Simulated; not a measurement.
# Se8Be2K2Pb, PBE: a self-consistent calculation at fixed positions

Program: an electronic-structure code (development build), plane waves with its own PAW datasets. The cell is a crystal's, with a point defect. It was generated, and needn't be a real material.

## Input

Lengths are in Å, energies in eV and positions fractional. Keys for the starting density, mixing and convergence are left out.

```yaml
crystal:
  lattice:
    - [6.712397, 0.017234, -0.165018]
    - [-3.341273, 5.431762, 0.124297]
    - [-3.557937, 1.865283, 8.134089]
  atoms:
    - { symbol: Se, position: [0.409916, 0.603117, 0.231517] }
    - { symbol: Be, position: [0.594881, 0.409257, 0.782848] }
    - { symbol: K, position: [0.213887, 0.795633, 0.625852] }
    - { symbol: K, position: [0.795442, 0.199103, 0.375352] }
    - { symbol: Se, position: [0.327282, 0.653977, 0.999428] }
    - { symbol: Se, position: [0.67009, 0.341404, 0.006685] }
    - { symbol: Pb, position: [0.989635, 0.998661, 0.002567] }
    - { symbol: Be, position: [0.271197, 0.723501, 0.28693] }
    - { symbol: Se, position: [0.281371, 0.257531, 0.299713] }
    - { symbol: Se, position: [0.743464, 0.733504, 0.289128] }
    - { symbol: Se, position: [0.715903, 0.290181, 0.707489] }
    - { symbol: Se, position: [0.268796, 0.291445, 0.696376] }
    - { symbol: Se, position: [0.719941, 0.737574, 0.712133] }
kpoints:
  mp_grid: { grid: [3, 4, 3], shift: [0.0, 0.5, 0.5] }
magnetization:
  spin_polarized: false
scf:
  occupations: { method: fermi_dirac }
  lower_state_search: "off"
hamiltonian:
  pseudopotentials: { kind: paw }
  xc: pbe
basis:
  ecutwfc: 420
```

## Result

- Free energy: -58903.6091 eV per cell, -4531.0469 eV per atom (its zero depends on the PAW datasets)
- Energy extrapolated to zero smearing: -58903.4490 eV per cell
- Valence electrons: 164
- k-points at the start of the run: 18
- Spin: not polarised

Electrons near each atom are the smooth valence density's integral over a sphere (radii in Å: Se 1.40, Be 1.31, K 1.40, Pb 1.40). The spheres may overlap, only waves up to 11 Å⁻¹ are summed, and the values aren't ionic charges.

| Atom | Electrons |
|---|---|
| Se 1 | 18.13 |
| Be 2 | 5.45 |
| K 3 | 7.89 |
| K 4 | 7.89 |
| Se 5 | 15.80 |
| Se 6 | 15.12 |
| Pb 7 | 11.83 |
| Be 8 | 2.30 |
| Se 9 | 16.02 |
| Se 10 | 15.96 |
| Se 11 | 15.14 |
| Se 12 | 15.12 |
| Se 13 | 15.16 |

Long-wave Fourier components of the smooth valence density, as its integral over the cell times exp(-iG·r), in electrons:

| h k l | d, Å | Re | Im |
|---|---|---|---|
| 0 0 1 | 8.029 | 12.2 | -0.97 |
| 1 -1 -1 | 5.605 | -24.2 | 18.5 |
| 1 0 0 | 5.526 | -22.2 | 6.51 |
| 0 1 0 | 5.289 | -22.8 | -4.57 |
| 1 0 -1 | 5.241 | 8.34 | -7.73 |
| 1 -1 0 | 5.049 | 32.4 | 7.40 |
| 0 1 1 | 4.987 | 6.25 | 10.0 |
| 1 -1 -2 | 4.246 | -35.2 | -10.5 |
| 1 0 1 | 4.078 | -14.4 | 4.93 |
| 0 0 2 | 4.015 | -32.8 | -10.3 |
| 0 1 -1 | 4.006 | -17.4 | 1.69 |
| 1 0 -2 | 3.751 | 22.7 | -9.65 |
| 0 1 2 | 3.635 | 18.3 | 5.55 |
| 1 -1 1 | 3.589 | 10.4 | -11.2 |

This state isn't known to be the ground state.
